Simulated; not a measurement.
# F6SiK2Ni5Pr, r2SCAN: a self-consistent calculation at fixed positions

Program: an electronic-structure code (development build), plane waves with its own PAW datasets. The cell is a stack of two films. It was generated, and needn't be a real material.

## Input

Lengths are in Å, energies in eV and positions fractional. Keys for the starting density, mixing and convergence are left out.

```yaml
crystal:
  lattice:
    - [5.342554, -0.000261, -9.3e-05]
    - [2.671049, 4.620577, -0.00275]
    - [-0.000168, -0.005639, 9.651484]
  atoms:
    - { symbol: F, position: [0.864483, 0.567181, 0.179421] }
    - { symbol: F, position: [0.52544, 0.718367, 0.396928] }
    - { symbol: F, position: [0.523583, 0.307127, 0.384626] }
    - { symbol: F, position: [0.800986, 0.189553, 0.16497] }
    - { symbol: F, position: [0.982199, 0.298945, 0.392737] }
    - { symbol: F, position: [0.392133, 0.59527, 0.16912] }
    - { symbol: Si, position: [0.714022, 0.416879, 0.293912] }
    - { symbol: K, position: [0.066448, 0.747166, 0.42395] }
    - { symbol: K, position: [0.344998, 0.10672, 0.150537] }
    - { symbol: Ni, position: [0.464291, 0.659976, 0.865406] }
    - { symbol: Ni, position: [0.448733, 0.195258, 0.851567] }
    - { symbol: Ni, position: [0.962276, 0.68216, 0.854475] }
    - { symbol: Ni, position: [0.305202, 0.492408, 0.686649] }
    - { symbol: Ni, position: [0.659008, 0.800723, 0.686904] }
    - { symbol: Pr, position: [0.996132, 0.169992, 0.696031] }
kpoints:
  mp_grid: { grid: [4, 4, 2], shift: [0.0, 0.0, 0.5] }
magnetization:
  spin_polarized: false
scf:
  occupations: { method: methfessel_paxton, width: 0.1638 }
  lower_state_search: standard
hamiltonian:
  pseudopotentials: { kind: paw }
  xc: r2scan
basis:
  ecutwfc: 500
```

## Result

- Free energy: -44761.3678 eV per cell, -2984.0912 eV per atom (its zero depends on the PAW datasets)
- Energy extrapolated to zero smearing: -44761.3623 eV per cell
- Valence electrons: 167
- k-points at the start of the run: 16
- Spin: not polarised

Electrons near each atom are the smooth valence density's integral over a sphere (radii in Å: F 0.96, Si 1.40, K 1.40, Ni 1.38, Pr 1.40). The spheres may overlap, only waves up to 11 Å⁻¹ are summed, and the values aren't ionic charges.

| Atom | Electrons |
|---|---|
| F 1 | 6.79 |
| F 2 | 6.83 |
| F 3 | 6.85 |
| F 4 | 6.85 |
| F 5 | 6.89 |
| F 6 | 6.76 |
| Si 7 | 8.03 |
| K 8 | 7.92 |
| K 9 | 7.87 |
| Ni 10 | 17.47 |
| Ni 11 | 17.69 |
| Ni 12 | 17.63 |
| Ni 13 | 17.81 |
| Ni 14 | 17.66 |
| Pr 15 | 10.38 |

Long-wave Fourier components of the smooth valence density, as its integral over the cell times exp(-iG·r), in electrons:

| h k l | d, Å | Re | Im |
|---|---|---|---|
| 0 0 1 | 9.652 | 5.73 | 39.3 |
| 0 0 2 | 4.826 | -47.1 | 20.9 |
| 1 0 0 | 4.625 | -23.6 | -3.11 |
| 1 1 0 | 4.625 | -8.08 | 11.5 |
| 0 1 0 | 4.621 | -27.2 | 15.8 |
| 1 0 1 | 4.172 | -0.38 | -15.3 |
| 1 1 -1 | 4.172 | 15.0 | 21.6 |
| 1 0 -1 | 4.170 | -17.5 | 10.1 |
| 1 1 1 | 4.170 | -25.7 | -12.8 |
| 0 1 -1 | 4.170 | 20.3 | 6.37 |
| 0 1 1 | 4.166 | -19.7 | -3.09 |
| 1 0 2 | 3.340 | 11.1 | -9.87 |
| 1 1 -2 | 3.340 | 16.0 | -5.72 |
| 0 1 -2 | 3.339 | 17.1 | 4.90 |

This state isn't known to be the ground state.
